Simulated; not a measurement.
# Ca2Pd10, r2SCAN: a self-consistent calculation at fixed positions

Program: an electronic-structure code (development build), plane waves with its own PAW datasets. The cell is a slab in vacuum. It was generated, and needn't be a real material.

## Input

Lengths are in Å, energies in eV and positions fractional. Keys for the starting density, mixing and convergence are left out.

```yaml
crystal:
  lattice:
    - [5.027597, 0.0, 0.0]
    - [-0.004025, -4.129707, 0.0]
    - [0.0, 0.0, 19.967813]
  atoms:
    - { symbol: Ca, position: [0.434054, 0.034737, 0.188325] }
    - { symbol: Ca, position: [0.948109, 0.027526, 0.404555] }
    - { symbol: Pd, position: [0.648831, 0.407687, 0.083301] }
    - { symbol: Pd, position: [0.153601, 0.543576, 0.306237] }
    - { symbol: Pd, position: [0.930105, 0.466676, 0.183497] }
    - { symbol: Pd, position: [0.40161, 0.543746, 0.404171] }
    - { symbol: Pd, position: [0.148983, 0.562002, 0.069219] }
    - { symbol: Pd, position: [0.65542, 0.46844, 0.286054] }
    - { symbol: Pd, position: [0.417232, 0.046878, 0.037944] }
    - { symbol: Pd, position: [0.887852, 0.025697, 0.24871] }
    - { symbol: Pd, position: [0.952237, 0.011534, 0.09623] }
    - { symbol: Pd, position: [0.461512, 0.002397, 0.31602] }
kpoints:
  mp_grid: { grid: [4, 4, 1], shift: [0.5, 0.5, 0.0] }
magnetization:
  spin_polarized: false
scf:
  occupations: { method: fermi_dirac }
  lower_state_search: "off"
hamiltonian:
  pseudopotentials: { kind: paw }
  xc: r2scan
basis:
  ecutwfc: 500
```

## Result

- Free energy: -73493.5931 eV per cell, -6124.4661 eV per atom (its zero depends on the PAW datasets)
- Energy extrapolated to zero smearing: -73493.4211 eV per cell
- Valence electrons: 200
- k-points at the start of the run: 8
- Spin: not polarised

Electrons near each atom are the smooth valence density's integral over a sphere (radii in Å: Ca 1.40, Pd 1.40). The spheres may overlap, only waves up to 11 Å⁻¹ are summed, and the values aren't ionic charges.

| Atom | Electrons |
|---|---|
| Ca 1 | 8.72 |
| Ca 2 | 8.39 |
| Pd 3 | 18.09 |
| Pd 4 | 17.76 |
| Pd 5 | 17.87 |
| Pd 6 | 17.46 |
| Pd 7 | 17.84 |
| Pd 8 | 18.09 |
| Pd 9 | 17.74 |
| Pd 10 | 17.98 |
| Pd 11 | 17.98 |
| Pd 12 | 17.92 |

Long-wave Fourier components of the smooth valence density, as its integral over the cell times exp(-iG·r), in electrons:

| h k l | d, Å | Re | Im |
|---|---|---|---|
| 0 0 1 | 19.968 | 34.6 | -140 |
| 0 0 2 | 9.984 | -25.1 | -15.4 |
| 0 0 3 | 6.656 | 34.9 | -32.1 |
| 1 0 0 | 5.028 | -0.29 | 0.07 |
| 0 0 4 | 4.992 | -5.72 | -54.1 |
| 1 0 1 | 4.875 | 19.8 | 0.37 |
| 1 0 -1 | 4.875 | 3.61 | 11.1 |
| 1 0 2 | 4.490 | 3.96 | -45.0 |
| 1 0 -2 | 4.490 | -27.1 | 5.17 |
| 0 1 0 | 4.130 | -10.5 | -10.8 |
| 0 1 1 | 4.044 | 0.14 | -1.61 |
| 0 1 -1 | 4.044 | 14.7 | -20.8 |
| 1 0 3 | 4.012 | -46.7 | -14.0 |
| 1 0 -3 | 4.012 | -10.3 | -25.4 |

This state isn't known to be the ground state.
